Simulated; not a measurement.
# Se4Sn2N, a composed functional: a self-consistent calculation at fixed positions

Program: an electronic-structure code (development build), plane waves with its own PAW datasets. The cell is a known structure type with other elements put in, at an estimated volume. It was generated, and needn't be a real material.

## Input

Lengths are in Å, energies in eV and positions fractional. Keys for the starting density, mixing and convergence are left out.

```yaml
crystal:
  lattice:
    - [0.0, 3.840975, 0.0]
    - [6.482849, -1.920488, 0.0]
    - [3.140966, 0.0, -5.818797]
  atoms:
    - { symbol: Se, position: [0.118, 0.236, 0.545] }
    - { symbol: Se, position: [0.882, 0.764, 0.455] }
    - { symbol: Se, position: [0.634, 0.268, 0.019] }
    - { symbol: Se, position: [0.366, 0.732, 0.981] }
    - { symbol: Sn, position: [0.734, 0.468, 0.288] }
    - { symbol: Sn, position: [0.266, 0.532, 0.712] }
    - { symbol: "N", position: [0.0, 0.0, 0.0] }
kpoints:
  mp_grid: { grid: [4, 2, 2], shift: [0, 0, 0] }
magnetization:
  spin_polarized: false
scf:
  occupations: { method: fermi_dirac }
hamiltonian:
  pseudopotentials: { kind: paw }
  xc: { preset: r2scan0, exx: 0.196 }
basis:
  ecutwfc: 500
```

## Result

The hybrid ran on the mesh above. Its free energy and density were then corrected to a 5×3×3 mesh, by adding the change that an r2SCAN run showed between the two meshes.

- Free energy: -34366.3731 eV per cell, -4909.4819 eV per atom (its zero depends on the PAW datasets)
- Valence electrons: 97
- k-points at the start of the run: 12
- Spin: not polarised

Electrons near each atom are the smooth valence density's integral over a sphere (radii in Å: Se 1.40, Sn 1.40, N 1.02). The spheres may overlap, only waves up to 11 Å⁻¹ are summed, and the values aren't ionic charges.

| Atom | Electrons |
|---|---|
| Se 1 | 15.20 |
| Se 2 | 15.20 |
| Se 3 | 15.00 |
| Se 4 | 15.00 |
| Sn 5 | 12.37 |
| Sn 6 | 12.37 |
| N 7 | 4.27 |

Long-wave Fourier components of the smooth valence density, as its integral over the cell times exp(-iG·r), in electrons:

| h k l | d, Å | Re | Im |
|---|---|---|---|
| 0 0 1 | 5.819 | -0.04 | 0.00 |
| 0 1 0 | 5.705 | -18.9 | 0.00 |
| 0 1 1 | 5.622 | 4.33 | 0.00 |
| 1 -1 0 | 3.640 | 3.71 | 0.00 |
| 1 0 0 | 3.640 | 3.71 | 0.00 |
| 0 1 -1 | 3.354 | 2.82 | 0.00 |
| 1 0 1 | 3.321 | -4.38 | 0.00 |
| 1 -1 -1 | 3.321 | -4.34 | 0.00 |
| 0 1 2 | 3.304 | 1.83 | 0.00 |
| 0 2 1 | 3.241 | 7.57 | 0.00 |
| 0 0 2 | 2.909 | 27.9 | 0.00 |
| 1 -1 1 | 2.895 | -46.7 | 0.00 |
| 1 0 -1 | 2.895 | -46.7 | 0.00 |
| 0 2 0 | 2.852 | -23.6 | 0.00 |

This state isn't known to be the ground state.
